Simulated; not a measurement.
# ZnKN3O6, r2SCAN: a self-consistent calculation at fixed positions

Program: an electronic-structure code (development build), plane waves with its own PAW datasets. The cell is a known structure type with other elements put in, then strained and with its atoms displaced. It was generated, and needn't be a real material.

## Input

Lengths are in Å, energies in eV and positions fractional. Keys for the starting density, mixing and convergence are left out.

```yaml
crystal:
  lattice:
    - [4.985384, 0.020635, 0.107917]
    - [0.020635, 5.13498, -0.03005]
    - [0.107917, -0.03005, 5.312206]
  atoms:
    - { symbol: Zn, position: [0.994845, 0.984626, 0.979645] }
    - { symbol: K, position: [0.49913, 0.487468, 0.483249] }
    - { symbol: "N", position: [0.00228, 0.522159, 0.509677] }
    - { symbol: "N", position: [0.500225, 0.981639, 0.494045] }
    - { symbol: "N", position: [0.487673, 0.496009, 0.987182] }
    - { symbol: O, position: [0.004408, 0.229735, 0.502339] }
    - { symbol: O, position: [0.01249, 0.751047, 0.509299] }
    - { symbol: O, position: [0.489583, 0.002937, 0.229358] }
    - { symbol: O, position: [0.494437, 0.001028, 0.755061] }
    - { symbol: O, position: [0.238385, 0.512368, 0.995214] }
    - { symbol: O, position: [0.753993, 0.485009, 0.991217] }
kpoints:
  mp_grid: { grid: [4, 4, 4], shift: [0.5, 0.0, 0.0] }
magnetization:
  spin_polarized: false
scf:
  occupations: { method: fermi_dirac }
  lower_state_search: "off"
hamiltonian:
  pseudopotentials: { kind: paw }
  xc: r2scan
basis:
  ecutwfc: 500
```

## Result

- Free energy: -9409.7484 eV per cell, -855.4317 eV per atom (its zero depends on the PAW datasets)
- Energy extrapolated to zero smearing: -9409.5961 eV per cell
- Valence electrons: 72
- k-points at the start of the run: 32
- Spin: not polarised

Electrons near each atom are the smooth valence density's integral over a sphere (radii in Å: Zn 1.40, K 1.40, N 1.02, O 0.95). The spheres may overlap, only waves up to 11 Å⁻¹ are summed, and the values aren't ionic charges.

| Atom | Electrons |
|---|---|
| Zn 1 | 10.69 |
| K 2 | 8.00 |
| N 3 | 5.71 |
| N 4 | 5.16 |
| N 5 | 5.73 |
| O 6 | 5.45 |
| O 7 | 6.00 |
| O 8 | 5.57 |
| O 9 | 5.61 |
| O 10 | 5.86 |
| O 11 | 5.68 |

Long-wave Fourier components of the smooth valence density, as its integral over the cell times exp(-iG·r), in electrons:

| h k l | d, Å | Re | Im |
|---|---|---|---|
| 0 0 1 | 5.308 | -0.24 | 1.90 |
| 0 1 0 | 5.135 | 0.01 | 1.12 |
| 1 0 0 | 4.982 | -0.42 | -1.11 |
| 0 1 -1 | 3.712 | 2.42 | -0.53 |
| 1 0 1 | 3.711 | 1.42 | 2.74 |
| 0 1 1 | 3.669 | 1.56 | 0.99 |
| 1 1 0 | 3.591 | 2.98 | 1.65 |
| 1 -1 0 | 3.560 | 0.96 | -1.43 |
| 1 0 -1 | 3.559 | 1.89 | -1.61 |
| 1 -1 1 | 3.011 | 10.5 | 0.43 |
| 1 1 1 | 3.005 | 11.0 | 1.72 |
| 1 1 -1 | 2.944 | 11.5 | 0.24 |
| 1 -1 -1 | 2.906 | 9.97 | -0.82 |
| 0 0 2 | 2.654 | 28.0 | 2.58 |

This state isn't known to be the ground state.
